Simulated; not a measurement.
# Br4Rb2I2Pd, PBE: a self-consistent calculation at fixed positions

Program: an electronic-structure code (development build), plane waves with its own PAW datasets. The cell is a slab in vacuum. It was generated, and needn't be a real material.

## Input

Lengths are in Å, energies in eV and positions fractional. Keys for the starting density, mixing and convergence are left out.

```yaml
crystal:
  lattice:
    - [7.622065, 0.0, 0.0]
    - [-1.913405, -7.391361, 0.0]
    - [0.0, 0.0, 18.50520878]
  atoms:
    - { symbol: Br, position: [0.108554, 0.092386, 0.3990257] }
    - { symbol: Br, position: [0.384135, 0.771561, 0.59962612] }
    - { symbol: Br, position: [0.62489, 0.626411, 0.45859641] }
    - { symbol: Br, position: [0.820048, 0.361751, 0.6009743] }
    - { symbol: Rb, position: [0.620305, 0.106987, 0.43664137] }
    - { symbol: Rb, position: [0.104356, 0.610972, 0.4434005] }
    - { symbol: I, position: [0.99193, 0.958993, 0.58952383] }
    - { symbol: I, position: [0.269947, 0.211362, 0.59796494] }
    - { symbol: Pd, position: [0.620264, 0.623754, 0.5996816] }
kpoints:
  mp_grid: { grid: [3, 3, 1], shift: [0.0, 0.0, 0.0] }
magnetization:
  spin_polarized: false
scf:
  occupations: { method: fermi_dirac }
hamiltonian:
  pseudopotentials: { kind: paw }
  xc: pbe
basis:
  ecutwfc: 420
efield:
  axis: 3
  dipole_correction: true
```

## Result

- Free energy: -39671.3460 eV per cell, -4407.9273 eV per atom (its zero depends on the PAW datasets)
- Energy extrapolated to zero smearing: -39671.2498 eV per cell
- Valence electrons: 98
- k-points at the start of the run: 5
- Spin: not polarised

Electrons near each atom are the smooth valence density's integral over a sphere (radii in Å: Br 1.40, Rb 1.40, I 1.40, Pd 1.40). The spheres may overlap, only waves up to 11 Å⁻¹ are summed, and the values aren't ionic charges.

| Atom | Electrons |
|---|---|
| Br 1 | 6.02 |
| Br 2 | 6.10 |
| Br 3 | 6.00 |
| Br 4 | 5.97 |
| Rb 5 | 7.42 |
| Rb 6 | 7.42 |
| I 7 | 15.11 |
| I 8 | 15.11 |
| Pd 9 | 17.03 |

Long-wave Fourier components of the smooth valence density, as its integral over the cell times exp(-iG·r), in electrons:

| h k l | d, Å | Re | Im |
|---|---|---|---|
| 0 0 1 | 18.505 | -81.6 | 24.9 |
| 0 0 2 | 9.253 | 40.6 | -37.5 |
| 0 1 0 | 7.391 | 4.75 | 2.96 |
| 1 0 0 | 7.379 | 0.57 | -0.74 |
| 0 1 1 | 6.864 | -5.60 | -4.32 |
| 0 1 -1 | 6.864 | -1.46 | -2.18 |
| 1 0 1 | 6.854 | -0.43 | -2.88 |
| 1 0 -1 | 6.854 | -0.28 | 2.80 |
| 0 0 3 | 6.168 | 5.81 | 32.5 |
| 1 -1 0 | 6.032 | 31.6 | -5.94 |
| 0 1 2 | 5.775 | 3.46 | 4.40 |
| 0 1 -2 | 5.775 | -2.41 | 3.11 |
| 1 0 2 | 5.769 | -0.49 | 5.36 |
| 1 0 -2 | 5.769 | 0.24 | -1.74 |

This state isn't known to be the ground state.
